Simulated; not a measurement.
# Rh4ZrCd, PBE: a self-consistent calculation at fixed positions

Program: an electronic-structure code (development build), plane waves with its own PAW datasets. The cell is a known structure type with other elements put in, then strained and with its atoms displaced. It was generated, and needn't be a real material.

## Input

Lengths are in Å, energies in eV and positions fractional. Keys for the starting density, mixing and convergence are left out.

```yaml
crystal:
  lattice:
    - [0.121062, 3.744964, 3.838413]
    - [3.70589, 0.157335, 3.802141]
    - [3.772397, 3.775198, 0.090829]
  atoms:
    - { symbol: Rh, position: [0.670657, 0.604765, 0.635521] }
    - { symbol: Rh, position: [0.139139, 0.672177, 0.641784] }
    - { symbol: Rh, position: [0.623573, 0.579768, 0.140492] }
    - { symbol: Rh, position: [0.659931, 0.101626, 0.614122] }
    - { symbol: Zr, position: [0.975853, 0.034237, 0.940198] }
    - { symbol: Cd, position: [0.229222, 0.252479, 0.247016] }
kpoints:
  mp_grid: { grid: [4, 4, 4], shift: [0.0, 0.0, 0.5] }
magnetization:
  spin_polarized: false
scf:
  occupations: { method: fermi_dirac }
  lower_state_search: "off"
hamiltonian:
  pseudopotentials: { kind: paw }
  xc: pbe
basis:
  ecutwfc: 420
```

## Result

- Free energy: -38051.1616 eV per cell, -6341.8603 eV per atom (its zero depends on the PAW datasets)
- Energy extrapolated to zero smearing: -38051.0718 eV per cell
- Valence electrons: 100
- k-points at the start of the run: 32
- Spin: not polarised

Electrons near each atom are the smooth valence density's integral over a sphere (radii in Å: Rh 1.40, Zr 1.40, Cd 1.40). The spheres may overlap, only waves up to 11 Å⁻¹ are summed, and the values aren't ionic charges.

| Atom | Electrons |
|---|---|
| Rh 1 | 16.42 |
| Rh 2 | 16.49 |
| Rh 3 | 16.37 |
| Rh 4 | 16.52 |
| Zr 5 | 10.02 |
| Cd 6 | 18.81 |

Long-wave Fourier components of the smooth valence density, as its integral over the cell times exp(-iG·r), in electrons:

| h k l | d, Å | Re | Im |
|---|---|---|---|
| 1 1 1 | 4.428 | -12.9 | 1.26 |
| 0 0 1 | 4.288 | -10.9 | 5.80 |
| 1 0 0 | 4.237 | -4.35 | 7.34 |
| 0 1 0 | 4.182 | -10.1 | 0.50 |
| 1 1 0 | 3.773 | -0.58 | -2.52 |
| 1 0 1 | 3.676 | -11.5 | 2.04 |
| 0 1 1 | 3.675 | -17.1 | 1.63 |
| 2 1 1 | 2.678 | 18.8 | 15.4 |
| 1 1 2 | 2.667 | 14.7 | 2.15 |
| 1 2 1 | 2.650 | 13.3 | -0.84 |
| 1 0 -1 | 2.615 | 16.2 | -5.64 |
| 0 1 -1 | 2.590 | 16.3 | -7.33 |
| 1 -1 0 | 2.536 | 15.6 | -1.36 |
| 2 2 1 | 2.305 | 6.56 | -28.9 |

This state isn't known to be the ground state.
